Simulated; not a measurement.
# Tm2Cu10, PBE +U: a self-consistent calculation at fixed positions

Program: an electronic-structure code (development build), plane waves with its own PAW datasets. The cell matches entry 1524138 of the Crystallography Open Database, at 1.008 times its volume per atom.

## Input

Lengths are in Å, energies in eV and positions fractional. Keys for the starting density, mixing and convergence are left out.

```yaml
crystal:
  lattice:
    - [3.35467384, 3.35467384, 6.70934767]
    - [6.70934767, 3.35467384, 3.35467384]
    - [3.35467384, 6.70934767, 3.35467384]
  atoms:
    - { symbol: Tm, position: [0.0, 0.0, 0.0], spin: 2.0 }
    - { symbol: Tm, position: [0.5, 0.5, 0.5], spin: -2.0 }
    - { symbol: Cu, position: [0.3125, 0.3125, 0.3125], spin: 1.0 }
    - { symbol: Cu, position: [0.8125, 0.8125, 0.8125], spin: -1.0 }
    - { symbol: Cu, position: [0.0625, 0.5625, 0.0625], spin: 1.0 }
    - { symbol: Cu, position: [0.5625, 0.0625, 0.5625], spin: -1.0 }
    - { symbol: Cu, position: [0.0625, 0.5625, 0.5625], spin: 1.0 }
    - { symbol: Cu, position: [0.5625, 0.0625, 0.0625], spin: -1.0 }
    - { symbol: Cu, position: [0.0625, 0.0625, 0.5625], spin: 1.0 }
    - { symbol: Cu, position: [0.5625, 0.5625, 0.0625], spin: -1.0 }
    - { symbol: Cu, position: [0.125, 0.125, 0.125], spin: 1.0 }
    - { symbol: Cu, position: [0.625, 0.625, 0.625], spin: -1.0 }
kpoints:
  mp_grid: { grid: [5, 5, 5], shift: [0.0, 0.0, 0.0] }
magnetization:
  spin_polarized: true
scf:
  occupations: { method: cold, width: 0.0102 }
hamiltonian:
  pseudopotentials: { kind: paw }
  xc: pbe
  hubbard:
    projectors: all-electron-ortho-atomic
    sites: [{ species: Cu, l: d, u: 4.0, j: 0.78 }]
basis:
  ecutwfc: 420
```

## Result

- Free energy: -92071.2162 eV per cell, -7672.6014 eV per atom (its zero depends on the PAW datasets)
- Energy extrapolated to zero smearing: -92071.2163 eV per cell
- Valence electrons: 236
- k-points at the start of the run: 63 (the crystal's symmetry wasn't imposed)
- Spin: collinear

Electrons near each atom are the smooth valence density's integral over a sphere (radii in Å: Tm 1.40, Cu 1.40). The spheres may overlap, only waves up to 11 Å⁻¹ are summed, and the values aren't ionic charges. The spin moments are the program's own, from other spheres that don't overlap.

| Atom | Electrons | Spin moment, μB |
|---|---|---|
| Tm 1 | 21.08 | 1.42 |
| Tm 2 | 21.08 | -1.42 |
| Cu 3 | 18.90 | 0.00 |
| Cu 4 | 18.90 | 0.00 |
| Cu 5 | 18.90 | 0.00 |
| Cu 6 | 18.90 | 0.00 |
| Cu 7 | 18.90 | 0.00 |
| Cu 8 | 18.90 | 0.00 |
| Cu 9 | 18.90 | 0.00 |
| Cu 10 | 18.90 | 0.00 |
| Cu 11 | 18.54 | 0.01 |
| Cu 12 | 18.54 | -0.01 |

Long-wave Fourier components of the smooth valence density, as its integral over the cell times exp(-iG·r), in electrons:

| h k l | d, Å | Re | Im |
|---|---|---|---|
| 2 2 2 | 3.874 | -9.66 | -13.3 |
| 1 1 0 | 3.874 | -9.66 | 13.3 |
| 1 0 1 | 3.874 | -9.66 | 13.3 |
| 0 1 1 | 3.874 | -9.66 | 13.3 |
| 1 2 1 | 3.355 | 2.82 | 0.00 |
| 1 1 2 | 3.355 | 2.81 | 0.00 |
| 2 1 1 | 3.355 | 2.82 | 0.00 |
| 2 3 3 | 2.372 | 52.6 | 0.00 |
| 3 2 3 | 2.372 | 52.6 | 0.00 |
| 3 3 2 | 2.372 | 52.6 | 0.00 |
| 0 1 -1 | 2.372 | 52.6 | 0.00 |
| 1 0 -1 | 2.372 | 52.6 | 0.00 |
| 1 -1 0 | 2.372 | 52.6 | 0.00 |
| 3 4 3 | 2.023 | 55.8 | -55.4 |

This state isn't known to be the ground state. An open f shell has many self-consistent states, and a run often ends in a higher one.
